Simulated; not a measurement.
# Au7Sn2Rb4, PBEsol: a self-consistent calculation at fixed positions

Program: an electronic-structure code (development build), plane waves with its own PAW datasets. The cell is a known structure type with other elements put in, then strained and with its atoms displaced. It was generated, and needn't be a real material.

## Input

Lengths are in Å, energies in eV and positions fractional. Keys for the starting density, mixing and convergence are left out.

```yaml
crystal:
  lattice:
    - [6.77682, -0.022309, -0.011168]
    - [-3.40773, 5.754772, -0.037625]
    - [-3.410752, 1.854653, 9.599347]
  atoms:
    - { symbol: Au, position: [0.798321, 0.194663, 0.758888] }
    - { symbol: Au, position: [0.787553, 0.826588, 0.776763] }
    - { symbol: Au, position: [0.180634, 0.216231, 0.772477] }
    - { symbol: Au, position: [0.238899, 0.800394, 0.229601] }
    - { symbol: Au, position: [0.823225, 0.788951, 0.246107] }
    - { symbol: Au, position: [0.205338, 0.183016, 0.249145] }
    - { symbol: Au, position: [0.00237, 0.001485, 0.982051] }
    - { symbol: Sn, position: [0.452823, 0.566659, 0.350015] }
    - { symbol: Sn, position: [0.551836, 0.433665, 0.662618] }
    - { symbol: Rb, position: [0.228349, 0.813186, 0.59287] }
    - { symbol: Rb, position: [0.828225, 0.192964, 0.44382] }
    - { symbol: Rb, position: [0.306476, 0.674207, 0.960582] }
    - { symbol: Rb, position: [0.71978, 0.352846, 0.066867] }
kpoints:
  mp_grid: { grid: [3, 3, 2], shift: [0.0, 0.5, 0.0] }
magnetization:
  spin_polarized: false
scf:
  occupations: { method: fermi_dirac }
  lower_state_search: "off"
hamiltonian:
  pseudopotentials: { kind: paw }
  xc: pbesol
basis:
  ecutwfc: 420
```

## Result

- Free energy: -115818.7124 eV per cell, -8909.1317 eV per atom (its zero depends on the PAW datasets)
- Energy extrapolated to zero smearing: -115818.6584 eV per cell
- Valence electrons: 197
- k-points at the start of the run: 10
- Spin: not polarised

Electrons near each atom are the smooth valence density's integral over a sphere (radii in Å: Au 1.40, Sn 1.40, Rb 1.40). The spheres may overlap, only waves up to 11 Å⁻¹ are summed, and the values aren't ionic charges.

| Atom | Electrons |
|---|---|
| Au 1 | 18.21 |
| Au 2 | 18.23 |
| Au 3 | 18.13 |
| Au 4 | 17.94 |
| Au 5 | 17.91 |
| Au 6 | 17.93 |
| Au 7 | 18.10 |
| Sn 8 | 12.52 |
| Sn 9 | 12.37 |
| Rb 10 | 7.45 |
| Rb 11 | 7.46 |
| Rb 12 | 7.46 |
| Rb 13 | 7.45 |

Long-wave Fourier components of the smooth valence density, as its integral over the cell times exp(-iG·r), in electrons:

| h k l | d, Å | Re | Im |
|---|---|---|---|
| 0 0 1 | 9.607 | 13.7 | 2.63 |
| 1 -1 -1 | 5.731 | 25.9 | -3.73 |
| 1 0 0 | 5.693 | 23.3 | -1.08 |
| 0 1 0 | 5.649 | 25.2 | 0.03 |
| 1 -1 0 | 5.432 | 49.8 | 6.82 |
| 1 0 -1 | 5.416 | 52.9 | -3.94 |
| 0 1 1 | 5.308 | 51.0 | 6.31 |
| 0 0 2 | 4.804 | -67.7 | 7.04 |
| 1 -1 -2 | 4.533 | -5.97 | -18.5 |
| 0 1 -1 | 4.524 | -11.2 | -0.75 |
| 1 0 1 | 4.504 | -5.89 | 2.49 |
| 1 0 -2 | 4.117 | -1.67 | -5.77 |
| 1 -1 1 | 4.117 | -5.56 | 1.12 |
| 0 1 2 | 4.038 | -8.63 | 6.20 |

This state isn't known to be the ground state.
